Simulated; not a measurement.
# N8, PBE: a self-consistent calculation at fixed positions

Program: an electronic-structure code (development build), plane waves with its own PAW datasets. The cell is strained, with displaced atoms. It was generated, and needn't be a real material.

## Input

Lengths are in Å, energies in eV and positions fractional. Keys for the starting density, mixing and convergence are left out.

```yaml
crystal:
  lattice:
    - [6.40233, 3.59649, 0.01584]
    - [-2.121811, 3.575188, -0.002668]
    - [2.155349, 3.589527, 6.768129]
  atoms:
    - { symbol: "N", position: [0.47482, 0.846886, 0.348995] }
    - { symbol: "N", position: [0.968511, 0.314033, 0.347935] }
    - { symbol: "N", position: [0.421403, 0.082853, 0.826699] }
    - { symbol: "N", position: [0.924835, 0.55769, 0.82841] }
    - { symbol: "N", position: [0.09345, 0.370688, 0.173146] }
    - { symbol: "N", position: [0.581638, 0.92342, 0.149694] }
    - { symbol: "N", position: [0.025306, 0.671254, 0.646818] }
    - { symbol: "N", position: [0.496966, 0.137619, 0.663208] }
kpoints:
  mp_grid: { grid: [3, 5, 3], shift: [0.5, 0.5, 0.0] }
magnetization:
  spin_polarized: false
scf:
  occupations: { method: gaussian, width: 0.069 }
  lower_state_search: "off"
hamiltonian:
  pseudopotentials: { kind: paw }
  xc: pbe
basis:
  ecutwfc: 420
```

## Result

- Free energy: -3067.9267 eV per cell, -383.4908 eV per atom (its zero depends on the PAW datasets)
- Energy extrapolated to zero smearing: -3067.9267 eV per cell
- Valence electrons: 40
- k-points at the start of the run: 23
- Spin: not polarised

Electrons near each atom are the smooth valence density's integral over a sphere (radii in Å: N 1.02). The spheres may overlap, only waves up to 11 Å⁻¹ are summed, and the values aren't ionic charges.

| Atom | Electrons |
|---|---|
| N 1 | 4.72 |
| N 2 | 5.10 |
| N 3 | 5.48 |
| N 4 | 5.05 |
| N 5 | 5.10 |
| N 6 | 4.72 |
| N 7 | 5.05 |
| N 8 | 5.48 |

Long-wave Fourier components of the smooth valence density, as its integral over the cell times exp(-iG·r), in electrons:

| h k l | d, Å | Re | Im |
|---|---|---|---|
| 0 0 1 | 6.761 | -1.32 | 0.43 |
| 1 0 1 | 6.464 | -0.37 | 0.03 |
| 1 0 0 | 6.440 | -0.25 | -1.00 |
| 0 1 0 | 3.974 | 1.89 | -1.57 |
| 0 1 1 | 3.971 | -1.04 | -1.26 |
| 1 0 2 | 3.849 | -0.77 | 1.17 |
| 1 0 -1 | 3.834 | -1.05 | 0.78 |
| 2 0 1 | 3.671 | -12.4 | -0.14 |
| 1 -1 0 | 3.654 | -16.3 | 0.69 |
| 1 1 1 | 3.580 | -14.9 | -1.53 |
| 0 0 2 | 3.381 | -11.3 | -0.27 |
| 2 0 2 | 3.232 | -21.0 | -0.69 |
| 2 0 0 | 3.220 | 19.7 | 1.04 |
| 1 -1 1 | 3.219 | 20.2 | -0.97 |

This state isn't known to be the ground state.
